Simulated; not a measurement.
# LaRh2Si2, a composed functional: a self-consistent calculation at fixed positions

Program: an electronic-structure code (development build), plane waves with its own PAW datasets. The cell is a known structure type with other elements put in, at an estimated volume. It was generated, and needn't be a real material.

## Input

Lengths are in Å, energies in eV and positions fractional. Keys for the starting density, mixing and convergence are left out.

```yaml
crystal:
  lattice:
    - [0.0, 4.118479, 0.0]
    - [4.118479, 0.0, 0.0]
    - [2.05924, 2.05924, -5.072448]
  atoms:
    - { symbol: La, position: [0.0, 0.0, 0.0] }
    - { symbol: Rh, position: [0.75, 0.25, 0.5] }
    - { symbol: Rh, position: [0.25, 0.75, 0.5] }
    - { symbol: Si, position: [0.377, 0.377, 0.246] }
    - { symbol: Si, position: [0.623, 0.623, 0.754] }
kpoints:
  mp_grid: { grid: [5, 5, 4], shift: [0.0, 0.0, 0.0] }
magnetization:
  spin_polarized: false
scf:
  occupations: { method: fermi_dirac }
  lower_state_search: "off"
hamiltonian:
  pseudopotentials: { kind: paw }
  xc:
    exchange: { pbe: { weight: 1.0, kappa: 0.69, mu: 0.2661 } }
    correlation: pbesol
basis:
  ecutwfc: 420
```

## Result

- Free energy: -20478.6907 eV per cell, -4095.7381 eV per atom (its zero depends on the PAW datasets)
- Energy extrapolated to zero smearing: -20478.6412 eV per cell
- Valence electrons: 53
- k-points at the start of the run: 33
- Spin: not polarised

Electrons near each atom are the smooth valence density's integral over a sphere (radii in Å: La 1.40, Rh 1.40, Si 1.40). The spheres may overlap, only waves up to 11 Å⁻¹ are summed, and the values aren't ionic charges.

| Atom | Electrons |
|---|---|
| La 1 | 8.29 |
| Rh 2 | 16.52 |
| Rh 3 | 16.52 |
| Si 4 | 3.81 |
| Si 5 | 3.81 |

Long-wave Fourier components of the smooth valence density, as its integral over the cell times exp(-iG·r), in electrons:

| h k l | d, Å | Re | Im |
|---|---|---|---|
| 0 0 1 | 5.072 | -21.1 | 0.00 |
| 0 1 1 | 3.816 | 3.04 | 0.00 |
| 1 0 1 | 3.816 | 3.04 | 0.00 |
| 0 1 0 | 3.816 | 3.04 | 0.00 |
| 1 0 0 | 3.816 | 3.04 | 0.00 |
| 1 1 1 | 2.912 | -15.2 | 0.00 |
| 1 -1 0 | 2.912 | -15.2 | 0.00 |
| 0 1 2 | 2.614 | 3.99 | 0.00 |
| 1 0 2 | 2.614 | 3.99 | 0.00 |
| 0 1 -1 | 2.614 | 3.99 | 0.00 |
| 1 0 -1 | 2.614 | 3.99 | 0.00 |
| 0 0 2 | 2.536 | 19.7 | 0.00 |
| 1 1 2 | 2.526 | 21.0 | 0.00 |
| 1 -1 1 | 2.526 | 21.0 | 0.00 |

This state isn't known to be the ground state.
